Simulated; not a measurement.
# LiFH3, PBE: a self-consistent calculation at fixed positions

Program: an electronic-structure code (development build), plane waves with its own PAW datasets. The system is an isolated atom, molecule or cluster in a periodic box.

## Input

Lengths are in Å, energies in eV and positions fractional. Keys for the starting density, mixing and convergence are left out.

```yaml
crystal:
  lattice:
    - [13.927791, 0.0, 0.0]
    - [0.0, 13.927791, 0.0]
    - [0.0, 0.0, 13.927791]
  atoms:
    - { symbol: Li, position: [0.5, 0.5, 0.5] }
    - { symbol: F, position: [0.573582231, 0.573582231, 0.573582231] }
    - { symbol: H, position: [0.564994852, 0.435005148, 0.435005148] }
    - { symbol: H, position: [0.435005148, 0.564994852, 0.435005148] }
    - { symbol: H, position: [0.435005148, 0.435005148, 0.564994852] }
kpoints:
  mp_grid: { grid: [1, 1, 1], shift: [0.0, 0.0, 0.0] }
magnetization:
  spin_polarized: false
scf:
  occupations: { method: fermi_dirac }
  lower_state_search: "off"
hamiltonian:
  pseudopotentials: { kind: paw }
  xc: pbe
basis:
  ecutwfc: 420
```

## Result

- Free energy: -1052.3152 eV per cell, -210.4630 eV per atom (its zero depends on the PAW datasets)
- Energy extrapolated to zero smearing: -1052.2024 eV per cell
- Valence electrons: 13
- k-points at the start of the run: 1
- Spin: not polarised

Electrons near each atom are the smooth valence density's integral over a sphere (radii in Å: Li 1.40, F 0.96, H 0.66). The spheres may overlap, only waves up to 11 Å⁻¹ are summed, and the values aren't ionic charges.

| Atom | Electrons |
|---|---|
| Li 1 | 3.74 |
| F 2 | 6.50 |
| H 3 | 0.47 |
| H 4 | 0.47 |
| H 5 | 0.47 |

Long-wave Fourier components of the smooth valence density, as its integral over the cell times exp(-iG·r), in electrons:

| h k l | d, Å | Re | Im |
|---|---|---|---|
| 0 0 1 | 13.928 | -11.7 | 2.84 |
| 0 1 0 | 13.928 | -11.7 | 2.84 |
| 1 0 0 | 13.928 | -11.7 | 2.84 |
| 0 1 1 | 9.848 | 9.35 | -4.99 |
| 0 1 -1 | 9.848 | 11.9 | 0.00 |
| 1 0 1 | 9.848 | 9.35 | -4.99 |
| 1 0 -1 | 9.848 | 11.9 | 0.00 |
| 1 1 0 | 9.848 | 9.35 | -4.99 |
| 1 -1 0 | 9.848 | 11.9 | 0.00 |
| 1 1 1 | 8.041 | -6.26 | 5.80 |
| 1 1 -1 | 8.041 | -10.8 | 2.98 |
| 1 -1 1 | 8.041 | -10.8 | 2.98 |
| 1 -1 -1 | 8.041 | -10.8 | -2.98 |
| 0 0 2 | 6.964 | 8.45 | -4.87 |

This state isn't known to be the ground state.
